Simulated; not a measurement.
# TlAl2F8, r2SCAN: a self-consistent calculation at fixed positions

Program: an electronic-structure code (development build), plane waves with its own PAW datasets. The cell is a crystal's, with a point defect. It was generated, and needn't be a real material.

## Input

Lengths are in Å, energies in eV and positions fractional. Keys for the starting density, mixing and convergence are left out.

```yaml
crystal:
  lattice:
    - [7.419842, 0.018922, 0.000718]
    - [0.009461, 3.685287, -0.027533]
    - [0.000632, -0.048471, 6.515645]
  atoms:
    - { symbol: Tl, position: [0.020065, 0.962661, 0.965729] }
    - { symbol: Al, position: [0.250605, 0.512534, 0.511403] }
    - { symbol: Al, position: [0.770829, 0.514489, 0.497301] }
    - { symbol: F, position: [0.245337, 0.026241, 0.509433] }
    - { symbol: F, position: [0.732234, 0.013682, 0.478561] }
    - { symbol: F, position: [0.989185, 0.543169, 0.50905] }
    - { symbol: F, position: [0.489879, 0.509349, 0.489954] }
    - { symbol: F, position: [0.229533, 0.483346, 0.226337] }
    - { symbol: F, position: [0.760318, 0.476334, 0.194384] }
    - { symbol: F, position: [0.215391, 0.481562, 0.77513] }
    - { symbol: F, position: [0.737997, 0.522626, 0.810324] }
kpoints:
  mp_grid: { grid: [3, 5, 3], shift: [0.0, 0.5, 0.0] }
magnetization:
  spin_polarized: false
scf:
  occupations: { method: fermi_dirac }
  lower_state_search: "off"
hamiltonian:
  pseudopotentials: { kind: paw }
  xc: r2scan
basis:
  ecutwfc: 500
```

## Result

- Free energy: -19027.2027 eV per cell, -1729.7457 eV per atom (its zero depends on the PAW datasets)
- Energy extrapolated to zero smearing: -19027.1411 eV per cell
- Valence electrons: 75
- k-points at the start of the run: 23
- Spin: not polarised

Electrons near each atom are the smooth valence density's integral over a sphere (radii in Å: Tl 1.40, Al 1.40, F 0.96). The spheres may overlap, only waves up to 11 Å⁻¹ are summed, and the values aren't ionic charges.

| Atom | Electrons |
|---|---|
| Tl 1 | 10.90 |
| Al 2 | 4.28 |
| Al 3 | 3.83 |
| F 4 | 6.83 |
| F 5 | 6.80 |
| F 6 | 6.88 |
| F 7 | 6.79 |
| F 8 | 6.69 |
| F 9 | 6.64 |
| F 10 | 6.76 |
| F 11 | 6.62 |

Long-wave Fourier components of the smooth valence density, as its integral over the cell times exp(-iG·r), in electrons:

| h k l | d, Å | Re | Im |
|---|---|---|---|
| 1 0 0 | 7.420 | 12.9 | -1.23 |
| 0 0 1 | 6.515 | -12.9 | 1.71 |
| 1 0 1 | 4.896 | 11.6 | 4.25 |
| 1 0 -1 | 4.895 | 8.55 | -1.06 |
| 2 0 0 | 3.710 | -16.5 | -6.11 |
| 0 1 0 | 3.685 | -17.2 | 1.09 |
| 1 1 0 | 3.307 | 3.40 | 1.71 |
| 1 -1 0 | 3.294 | 6.50 | -3.55 |
| 0 0 2 | 3.258 | 10.8 | 4.30 |
| 0 1 -1 | 3.228 | 4.01 | -0.22 |
| 2 0 1 | 3.224 | 4.85 | -0.24 |
| 2 0 -1 | 3.224 | -0.54 | -4.85 |
| 0 1 1 | 3.187 | 0.06 | 2.16 |
| 1 0 2 | 2.983 | 2.11 | 2.21 |

This state isn't known to be the ground state.
